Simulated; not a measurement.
# Sn8Mo4, PBE: a self-consistent calculation at fixed positions

Program: an electronic-structure code (development build), plane waves with its own PAW datasets. The cell is a known structure type with other elements put in, at an estimated volume. It was generated, and needn't be a real material.

## Input

Lengths are in Å, energies in eV and positions fractional. Keys for the starting density, mixing and convergence are left out.

```yaml
crystal:
  lattice:
    - [6.934775, 0.0, 0.0]
    - [0.0, 3.772964, 0.0]
    - [0.0, 0.0, 9.382664]
  atoms:
    - { symbol: Sn, position: [0.865, 0.25, 0.0407] }
    - { symbol: Sn, position: [0.635, 0.75, 0.5407] }
    - { symbol: Sn, position: [0.365, 0.25, 0.4593] }
    - { symbol: Sn, position: [0.135, 0.75, 0.9593] }
    - { symbol: Mo, position: [0.2498, 0.25, 0.1716] }
    - { symbol: Mo, position: [0.2502, 0.75, 0.6716] }
    - { symbol: Mo, position: [0.7498, 0.25, 0.3284] }
    - { symbol: Mo, position: [0.7502, 0.75, 0.8284] }
    - { symbol: Sn, position: [0.9369, 0.25, 0.6319] }
    - { symbol: Sn, position: [0.5631, 0.75, 0.1319] }
    - { symbol: Sn, position: [0.4369, 0.25, 0.8681] }
    - { symbol: Sn, position: [0.0631, 0.75, 0.3681] }
kpoints:
  mp_grid: { grid: [3, 5, 2], shift: [0.0, 0.5, 0.0] }
magnetization:
  spin_polarized: false
scf:
  occupations: { method: fermi_dirac }
  lower_state_search: "off"
hamiltonian:
  pseudopotentials: { kind: paw }
  xc: pbe
basis:
  ecutwfc: 420
```

## Result

- Free energy: -68015.8607 eV per cell, -5667.9884 eV per atom (its zero depends on the PAW datasets)
- Energy extrapolated to zero smearing: -68015.8172 eV per cell
- Valence electrons: 168
- k-points at the start of the run: 12
- Spin: not polarised

Electrons near each atom are the smooth valence density's integral over a sphere (radii in Å: Sn 1.40, Mo 1.40). The spheres may overlap, only waves up to 11 Å⁻¹ are summed, and the values aren't ionic charges.

| Atom | Electrons |
|---|---|
| Sn 1 | 12.52 |
| Sn 2 | 12.52 |
| Sn 3 | 12.52 |
| Sn 4 | 12.52 |
| Mo 5 | 12.55 |
| Mo 6 | 12.55 |
| Mo 7 | 12.55 |
| Mo 8 | 12.55 |
| Sn 9 | 12.35 |
| Sn 10 | 12.35 |
| Sn 11 | 12.35 |
| Sn 12 | 12.35 |

Long-wave Fourier components of the smooth valence density, as the integral over the cell of the density times exp(-iG·r), in electrons:

| h k l | d, Å | Re | Im |
|---|---|---|---|
| 1 0 1 | 5.577 | 0.77 | 0.00 |
| 1 0 -1 | 5.577 | 0.77 | 0.00 |
| 0 0 2 | 4.691 | 10.3 | 0.00 |
| 1 0 2 | 3.886 | -2.61 | 0.00 |
| 1 0 -2 | 3.886 | 2.61 | 0.00 |
| 0 1 1 | 3.501 | -13.6 | 0.00 |
| 0 1 -1 | 3.501 | 13.6 | 0.00 |
| 2 0 0 | 3.467 | -14.4 | 0.00 |
| 2 0 1 | 3.252 | -9.62 | 0.00 |
| 2 0 -1 | 3.252 | 9.62 | 0.00 |
| 1 1 1 | 3.125 | 0.46 | 0.00 |
| 1 1 -1 | 3.125 | 0.46 | 0.00 |
| 1 -1 1 | 3.125 | -0.46 | 0.00 |
| 1 -1 -1 | 3.125 | -0.46 | 0.00 |

This state isn't known to be the ground state.
